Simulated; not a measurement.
# Si2Ti6C4, PBE: a self-consistent calculation at fixed positions

Program: an electronic-structure code (development build), plane waves with its own PAW datasets. The cell matches entry 1520829 of the Crystallography Open Database, at 1.018 times its volume per atom.

## Input

Lengths are in Å, energies in eV and positions fractional. Keys for the starting density, mixing and convergence are left out.

```yaml
crystal:
  lattice:
    - [1.546259, 2.678197, 0.0]
    - [-1.546259, 2.678197, 0.0]
    - [0.0, 0.0, 17.788076]
  atoms:
    - { symbol: Si, position: [0.0, 0.0, 0.25] }
    - { symbol: Si, position: [0.0, 0.0, 0.75] }
    - { symbol: Ti, position: [0.3333, 0.3334, 0.3654] }
    - { symbol: Ti, position: [0.6666, 0.6667, 0.8654] }
    - { symbol: Ti, position: [0.3333, 0.3334, 0.1346] }
    - { symbol: Ti, position: [0.6667, 0.6667, 0.6346] }
    - { symbol: Ti, position: [0.0, 0.0, 0.0] }
    - { symbol: Ti, position: [0.0, 0.0, 0.5] }
    - { symbol: C, position: [0.6667, 0.6666, 0.0723] }
    - { symbol: C, position: [0.3334, 0.3333, 0.5723] }
    - { symbol: C, position: [0.6667, 0.6666, 0.4277] }
    - { symbol: C, position: [0.3333, 0.3333, 0.9277] }
kpoints:
  mp_grid: { grid: [7, 7, 1], shift: [0.0, 0.0, 0.5] }
magnetization:
  spin_polarized: false
scf:
  occupations: { method: fermi_dirac }
  lower_state_search: "off"
hamiltonian:
  pseudopotentials: { kind: paw }
  xc: pbe
basis:
  ecutwfc: 420
```

## Result

- Free energy: -17283.3936 eV per cell, -1440.2828 eV per atom (its zero depends on the PAW datasets)
- Energy extrapolated to zero smearing: -17283.2886 eV per cell
- Valence electrons: 96
- k-points at the start of the run: 16
- Spin: not polarised

Electrons near each atom are the smooth valence density's integral over a sphere (radii in Å: Si 1.40, Ti 1.40, C 1.06). The spheres may overlap, only waves up to 11 Å⁻¹ are summed, and the values aren't ionic charges.

| Atom | Electrons |
|---|---|
| Si 1 | 3.30 |
| Si 2 | 3.30 |
| Ti 3 | 11.36 |
| Ti 4 | 11.36 |
| Ti 5 | 11.36 |
| Ti 6 | 11.36 |
| Ti 7 | 11.44 |
| Ti 8 | 11.44 |
| C 9 | 3.96 |
| C 10 | 3.96 |
| C 11 | 3.96 |
| C 12 | 3.96 |

Long-wave Fourier components of the smooth valence density, as its integral over the cell times exp(-iG·r), in electrons:

| h k l | d, Å | Re | Im |
|---|---|---|---|
| 0 0 2 | 8.894 | 19.4 | 0.00 |
| 0 0 4 | 4.447 | -16.3 | 0.00 |
| 0 0 6 | 2.965 | 13.9 | 0.00 |
| 0 1 0 | 2.678 | -2.74 | 0.00 |
| 1 0 0 | 2.678 | -2.74 | 0.00 |
| 1 1 0 | 2.678 | -2.74 | 0.00 |
| 0 1 1 | 2.648 | -13.8 | 0.01 |
| 0 1 -1 | 2.648 | 13.8 | -0.01 |
| 1 1 1 | 2.648 | 13.8 | -0.01 |
| 1 1 -1 | 2.648 | -13.8 | 0.00 |
| 1 0 1 | 2.648 | -13.8 | -0.01 |
| 1 0 -1 | 2.648 | 13.8 | 0.00 |
| 0 1 2 | 2.564 | 10.5 | 0.00 |
| 0 1 -2 | 2.564 | 10.5 | 0.00 |

This state isn't known to be the ground state.
